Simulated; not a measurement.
# Ce3In3Mg3, r2SCAN: a self-consistent calculation at fixed positions

Program: an electronic-structure code (development build), plane waves with its own PAW datasets. The cell is a slab in vacuum. It was generated, and needn't be a real material.

## Input

Lengths are in Å, energies in eV and positions fractional. Keys for the starting density, mixing and convergence are left out.

```yaml
crystal:
  lattice:
    - [7.73272, 0.0, 0.0]
    - [-0.013186, 4.726488, 0.0]
    - [0.0, 0.0, 14.974044]
  atoms:
    - { symbol: Ce, position: [0.577665, 0.473947, 0.151141] }
    - { symbol: Ce, position: [0.063512, 0.526593, 0.053588] }
    - { symbol: Ce, position: [0.944657, 0.463109, 0.309801] }
    - { symbol: In, position: [0.337678, 0.960601, 0.02219] }
    - { symbol: In, position: [0.831407, 0.002699, 0.164442] }
    - { symbol: In, position: [0.351967, 0.51448, 0.31489] }
    - { symbol: Mg, position: [0.234852, 0.040719, 0.436799] }
    - { symbol: Mg, position: [0.217241, 0.929682, 0.209739] }
    - { symbol: Mg, position: [0.596669, 0.030482, 0.321185] }
kpoints:
  mp_grid: { grid: [3, 4, 1], shift: [0.5, 0.5, 0.0] }
magnetization:
  spin_polarized: false
scf:
  occupations: { method: fermi_dirac, width: 0.0372 }
  lower_state_search: standard
hamiltonian:
  pseudopotentials: { kind: paw }
  xc: r2scan
basis:
  ecutwfc: 500
```

## Result

- Free energy: -42380.5524 eV per cell, -4708.9503 eV per atom (its zero depends on the PAW datasets)
- Energy extrapolated to zero smearing: -42380.4849 eV per cell
- Valence electrons: 105
- k-points at the start of the run: 6
- Spin: not polarised

Electrons near each atom are the smooth valence density's integral over a sphere (radii in Å: Ce 1.40, In 1.40, Mg 1.40). The spheres may overlap, only waves up to 11 Å⁻¹ are summed, and the values aren't ionic charges.

| Atom | Electrons |
|---|---|
| Ce 1 | 9.29 |
| Ce 2 | 9.26 |
| Ce 3 | 9.25 |
| In 4 | 11.45 |
| In 5 | 11.64 |
| In 6 | 11.60 |
| Mg 7 | 8.70 |
| Mg 8 | 8.94 |
| Mg 9 | 8.86 |

Long-wave Fourier components of the smooth valence density, as the integral over the cell of the density times exp(-iG·r), in electrons:

| h k l | d, Å | Re | Im |
|---|---|---|---|
| 0 0 1 | 14.974 | 16.5 | -70.2 |
| 1 0 0 | 7.733 | -2.59 | -18.1 |
| 0 0 2 | 7.487 | -12.7 | -4.75 |
| 1 0 1 | 6.871 | -0.63 | 3.09 |
| 1 0 -1 | 6.871 | 5.71 | -1.65 |
| 1 0 2 | 5.379 | 12.7 | -21.2 |
| 1 0 -2 | 5.379 | -7.54 | -9.03 |
| 0 0 3 | 4.991 | 11.9 | -6.64 |
| 0 1 0 | 4.726 | 11.1 | 1.44 |
| 0 1 1 | 4.507 | 1.43 | 3.39 |
| 0 1 -1 | 4.507 | 1.28 | 9.80 |
| 1 0 3 | 4.194 | -13.1 | -15.2 |
| 1 0 -3 | 4.194 | -1.71 | -10.8 |
| 1 -1 0 | 4.038 | -11.4 | -5.22 |

This state isn't known to be the ground state. Spin polarisation was switched off, and a magnetic state may lie much lower.
